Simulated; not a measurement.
# Co2F6, r2SCAN: a self-consistent calculation at fixed positions

Program: an electronic-structure code (development build), plane waves with its own PAW datasets. The cell is a slab in vacuum. It was generated, and needn't be a real material.

## Input

Lengths are in Å, energies in eV and positions fractional. Keys for the starting density, mixing and convergence are left out.

```yaml
crystal:
  lattice:
    - [4.953165, 0.0, 0.0]
    - [-2.47839, 4.772365, 0.0]
    - [0.0, 0.0, 20.44173778]
  atoms:
    - { symbol: Co, position: [0.162492, 0.913927, 0.49900931] }
    - { symbol: Co, position: [0.808096, 0.249531, 0.58215758] }
    - { symbol: F, position: [0.78402, 0.655396, 0.47842773] }
    - { symbol: F, position: [0.191496, 0.551485, 0.54253727] }
    - { symbol: F, position: [0.220925, 0.711627, 0.41581592] }
    - { symbol: F, position: [0.589551, 0.111723, 0.51681092] }
    - { symbol: F, position: [0.132198, 0.178651, 0.44600708] }
    - { symbol: F, position: [0.093219, 0.06473, 0.58418408] }
kpoints:
  mp_grid: { grid: [4, 4, 1], shift: [0.0, 0.5, 0.0] }
magnetization:
  spin_polarized: false
scf:
  occupations: { method: fermi_dirac }
  lower_state_search: "off"
hamiltonian:
  pseudopotentials: { kind: paw }
  xc: r2scan
efield:
  axis: 3
  dipole_correction: true
basis:
  ecutwfc: 500
```

## Result

- Free energy: -15112.0518 eV per cell, -1889.0065 eV per atom (its zero depends on the PAW datasets)
- Energy extrapolated to zero smearing: -15111.8865 eV per cell
- Valence electrons: 76
- k-points at the start of the run: 8
- Spin: not polarised

Electrons near each atom are the smooth valence density's integral over a sphere (radii in Å: Co 1.39, F 0.96). The spheres may overlap, only waves up to 11 Å⁻¹ are summed, and the values aren't ionic charges.

| Atom | Electrons |
|---|---|
| Co 1 | 17.00 |
| Co 2 | 16.80 |
| F 3 | 6.62 |
| F 4 | 6.62 |
| F 5 | 6.46 |
| F 6 | 6.80 |
| F 7 | 6.56 |
| F 8 | 6.67 |

Long-wave Fourier components of the smooth valence density, as the integral over the cell of the density times exp(-iG·r), in electrons:

| h k l | d, Å | Re | Im |
|---|---|---|---|
| 0 0 1 | 20.442 | -70.6 | 7.31 |
| 0 0 2 | 10.221 | 56.1 | -12.4 |
| 0 0 3 | 6.814 | -36.5 | 13.8 |
| 0 0 4 | 5.110 | 16.9 | -11.5 |
| 0 1 0 | 4.772 | 14.8 | -5.90 |
| 0 1 1 | 4.647 | -3.92 | 6.43 |
| 0 1 -1 | 4.647 | -24.3 | 2.11 |
| 1 -1 0 | 4.397 | -12.9 | -8.51 |
| 1 0 0 | 4.396 | 21.4 | -9.44 |
| 0 1 2 | 4.324 | -4.92 | -3.30 |
| 0 1 -2 | 4.324 | 29.7 | 3.56 |
| 1 -1 1 | 4.299 | 8.30 | 4.75 |
| 1 -1 -1 | 4.299 | 14.4 | 13.7 |
| 1 0 1 | 4.298 | -26.8 | 12.4 |

This state isn't known to be the ground state. Spin polarisation was switched off, and a magnetic state may lie much lower.
